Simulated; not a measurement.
# Mg2Cd6, PBE: a self-consistent calculation at fixed positions

Program: an electronic-structure code (development build), plane waves with its own PAW datasets. The cell is strained, with displaced atoms. It was generated, and needn't be a real material.

## Input

Lengths are in Å, energies in eV and positions fractional. Keys for the starting density, mixing and convergence are left out.

```yaml
crystal:
  lattice:
    - [6.183288, -0.003618, -0.007627]
    - [-3.094778, 5.32374, 0.001098]
    - [-0.006173, -0.002538, 5.008003]
  atoms:
    - { symbol: Mg, position: [0.341433, 0.672403, 0.243602] }
    - { symbol: Mg, position: [0.754931, 0.376907, 0.746213] }
    - { symbol: Cd, position: [0.803676, 0.632483, 0.288028] }
    - { symbol: Cd, position: [0.185952, 0.832313, 0.750766] }
    - { symbol: Cd, position: [0.36447, 0.18396, 0.252767] }
    - { symbol: Cd, position: [0.144191, 0.329179, 0.725123] }
    - { symbol: Cd, position: [0.857035, 0.18908, 0.256832] }
    - { symbol: Cd, position: [0.623391, 0.82039, 0.747899] }
kpoints:
  mp_grid: { grid: [4, 4, 4], shift: [0.5, 0.5, 0.5] }
magnetization:
  spin_polarized: false
scf:
  occupations: { method: gaussian, width: 0.0645 }
  lower_state_search: "off"
hamiltonian:
  pseudopotentials: { kind: paw }
  xc: pbe
basis:
  ecutwfc: 420
```

## Result

- Free energy: -53373.7210 eV per cell, -6671.7151 eV per atom (its zero depends on the PAW datasets)
- Energy extrapolated to zero smearing: -53373.7181 eV per cell
- Valence electrons: 140
- k-points at the start of the run: 32
- Spin: not polarised

Electrons near each atom are the smooth valence density's integral over a sphere (radii in Å: Mg 1.40, Cd 1.40). The spheres may overlap, only waves up to 11 Å⁻¹ are summed, and the values aren't ionic charges.

| Atom | Electrons |
|---|---|
| Mg 1 | 8.93 |
| Mg 2 | 9.04 |
| Cd 3 | 18.83 |
| Cd 4 | 18.82 |
| Cd 5 | 18.77 |
| Cd 6 | 18.84 |
| Cd 7 | 18.82 |
| Cd 8 | 18.80 |

Long-wave Fourier components of the smooth valence density, as its integral over the cell times exp(-iG·r), in electrons:

| h k l | d, Å | Re | Im |
|---|---|---|---|
| 1 -1 0 | 5.349 | -1.37 | 4.18 |
| 1 0 0 | 5.344 | 5.82 | 0.81 |
| 0 1 0 | 5.322 | -0.71 | -2.02 |
| 0 0 1 | 5.008 | -7.73 | 0.30 |
| 1 0 -1 | 3.659 | -18.1 | -6.98 |
| 1 -1 -1 | 3.659 | 14.9 | 6.86 |
| 1 -1 1 | 3.653 | -20.0 | -5.21 |
| 1 0 1 | 3.649 | 12.4 | 1.98 |
| 0 1 -1 | 3.649 | 21.7 | -2.51 |
| 0 1 1 | 3.645 | -15.4 | 3.61 |
| 2 -1 0 | 3.092 | -13.6 | 3.07 |
| 1 -2 0 | 3.079 | -12.5 | 3.98 |
| 1 1 0 | 3.076 | -13.3 | -19.7 |
| 2 -2 0 | 2.675 | -45.7 | -0.89 |

This state isn't known to be the ground state.
